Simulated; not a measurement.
# YGa4Ti2, PBE: a self-consistent calculation at fixed positions

Program: an electronic-structure code (development build), plane waves with its own PAW datasets. The cell is strained, with displaced atoms. It was generated, and needn't be a real material.

## Input

Lengths are in Å, energies in eV and positions fractional. Keys for the starting density, mixing and convergence are left out.

```yaml
crystal:
  lattice:
    - [-3.398603, 3.430911, 2.900601]
    - [3.355138, -3.30605, 2.694582]
    - [3.491783, 3.39923, -2.747781]
  atoms:
    - { symbol: "Y", position: [0.993506, 0.979822, 0.992642] }
    - { symbol: Ga, position: [0.296045, 0.293823, 0.607043] }
    - { symbol: Ga, position: [0.285834, 0.697062, 0.974187] }
    - { symbol: Ga, position: [0.682551, 0.690594, 0.384175] }
    - { symbol: Ga, position: [0.689834, 0.303261, 0.990757] }
    - { symbol: Ti, position: [0.764579, 0.246925, 0.504488] }
    - { symbol: Ti, position: [0.248117, 0.742023, 0.494471] }
kpoints:
  mp_grid: { grid: [4, 4, 4], shift: [0.0, 0.0, 0.5] }
magnetization:
  spin_polarized: false
scf:
  occupations: { method: fermi_dirac }
  lower_state_search: "off"
hamiltonian:
  pseudopotentials: { kind: paw }
  xc: pbe
basis:
  ecutwfc: 420
```

## Result

- Free energy: -23983.7097 eV per cell, -3426.2442 eV per atom (its zero depends on the PAW datasets)
- Energy extrapolated to zero smearing: -23983.6178 eV per cell
- Valence electrons: 87
- k-points at the start of the run: 32
- Spin: not polarised

Electrons near each atom are the smooth valence density's integral over a sphere (radii in Å: Y 1.40, Ga 1.40, Ti 1.40). The spheres may overlap, only waves up to 11 Å⁻¹ are summed, and the values aren't ionic charges.

| Atom | Electrons |
|---|---|
| Y 1 | 8.84 |
| Ga 2 | 12.15 |
| Ga 3 | 12.13 |
| Ga 4 | 12.10 |
| Ga 5 | 12.11 |
| Ti 6 | 10.80 |
| Ti 7 | 10.81 |

Long-wave Fourier components of the smooth valence density, as its integral over the cell times exp(-iG·r), in electrons:

| h k l | d, Å | Re | Im |
|---|---|---|---|
| 0 0 1 | 4.901 | -6.45 | 2.29 |
| 1 -1 0 | 4.766 | -7.07 | -0.21 |
| 1 0 0 | 4.423 | -5.42 | -0.73 |
| 1 0 -1 | 4.365 | -7.59 | -0.06 |
| 0 1 0 | 4.295 | -6.76 | 0.60 |
| 0 1 -1 | 4.232 | -6.68 | 1.07 |
| 1 -1 -1 | 3.422 | -8.37 | -1.43 |
| 1 -1 1 | 3.412 | -8.45 | -5.12 |
| 1 1 -1 | 2.795 | 26.2 | 1.65 |
| 1 0 1 | 2.742 | 14.3 | 1.10 |
| 0 1 1 | 2.713 | 13.3 | 1.23 |
| 2 -1 0 | 2.711 | 10.5 | 1.49 |
| 1 0 -2 | 2.700 | 12.5 | 0.93 |
| 2 -1 -1 | 2.700 | 14.3 | -0.18 |

This state isn't known to be the ground state.
